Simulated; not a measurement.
# Na4O4Pt2, a composed functional: a self-consistent calculation at fixed positions

Program: an electronic-structure code (development build), plane waves with its own PAW datasets. The cell is disordered. It was generated, and needn't be a real material.

## Input

Lengths are in Å, energies in eV and positions fractional. Keys for the starting density, mixing and convergence are left out.

```yaml
crystal:
  lattice:
    - [5.023361, -0.762965, 0.37481]
    - [-0.415849, 5.886561, 1.601844]
    - [0.200742, 0.375212, 5.003384]
  atoms:
    - { symbol: Na, position: [0.872855, 0.861809, 0.323513] }
    - { symbol: Na, position: [0.763654, 0.075166, 0.757311] }
    - { symbol: Na, position: [0.466203, 0.256995, 0.311442] }
    - { symbol: Na, position: [0.175394, 0.510531, 0.572009] }
    - { symbol: O, position: [0.229027, 0.13984, 0.000295] }
    - { symbol: O, position: [0.496463, 0.787779, 0.641967] }
    - { symbol: O, position: [0.433701, 0.884585, 0.309576] }
    - { symbol: O, position: [0.211239, 0.885751, 0.580094] }
    - { symbol: Pt, position: [0.263122, 0.772385, 0.006591] }
    - { symbol: Pt, position: [0.807249, 0.621725, 0.89384] }
kpoints:
  mp_grid: { grid: [4, 3, 4], shift: [0.0, 0.5, 0.0] }
magnetization:
  spin_polarized: false
scf:
  occupations: { method: fermi_dirac }
  lower_state_search: "off"
hamiltonian:
  pseudopotentials: { kind: paw }
  xc: { exchange: { rpw86: 0.5, pbe: 0.5 }, correlation: pbe }
basis:
  ecutwfc: 420
```

## Result

- Free energy: -33356.8007 eV per cell, -3335.6801 eV per atom (its zero depends on the PAW datasets)
- Energy extrapolated to zero smearing: -33356.7293 eV per cell
- Valence electrons: 96
- k-points at the start of the run: 26
- Spin: not polarised

Electrons near each atom are the smooth valence density's integral over a sphere (radii in Å: Na 1.40, O 0.95, Pt 1.40). The spheres may overlap, only waves up to 11 Å⁻¹ are summed, and the values aren't ionic charges.

| Atom | Electrons |
|---|---|
| Na 1 | 8.70 |
| Na 2 | 8.42 |
| Na 3 | 8.52 |
| Na 4 | 8.59 |
| O 5 | 5.46 |
| O 6 | 5.65 |
| O 7 | 5.61 |
| O 8 | 5.61 |
| Pt 9 | 17.18 |
| Pt 10 | 16.99 |

Long-wave Fourier components of the smooth valence density, as the integral over the cell of the density times exp(-iG·r), in electrons:

| h k l | d, Å | Re | Im |
|---|---|---|---|
| 0 1 0 | 5.603 | 7.97 | 29.2 |
| 1 0 0 | 4.920 | -2.13 | -9.00 |
| 0 0 1 | 4.664 | 8.75 | 7.02 |
| 0 1 1 | 4.454 | -9.74 | 1.73 |
| 1 -1 0 | 4.236 | -9.34 | -8.89 |
| 1 0 1 | 3.733 | -4.28 | 8.95 |
| 1 -1 -1 | 3.337 | 8.57 | -7.44 |
| 1 1 0 | 3.323 | -2.74 | 3.49 |
| 1 1 1 | 3.268 | 8.84 | -14.5 |
| 1 0 -1 | 3.119 | 11.4 | -5.89 |
| 0 1 -1 | 3.083 | 2.78 | 12.9 |
| 1 -1 1 | 2.967 | -9.37 | -18.9 |
| 0 2 1 | 2.904 | 7.26 | -7.36 |
| 0 2 0 | 2.801 | -9.86 | -0.77 |

This state isn't known to be the ground state.
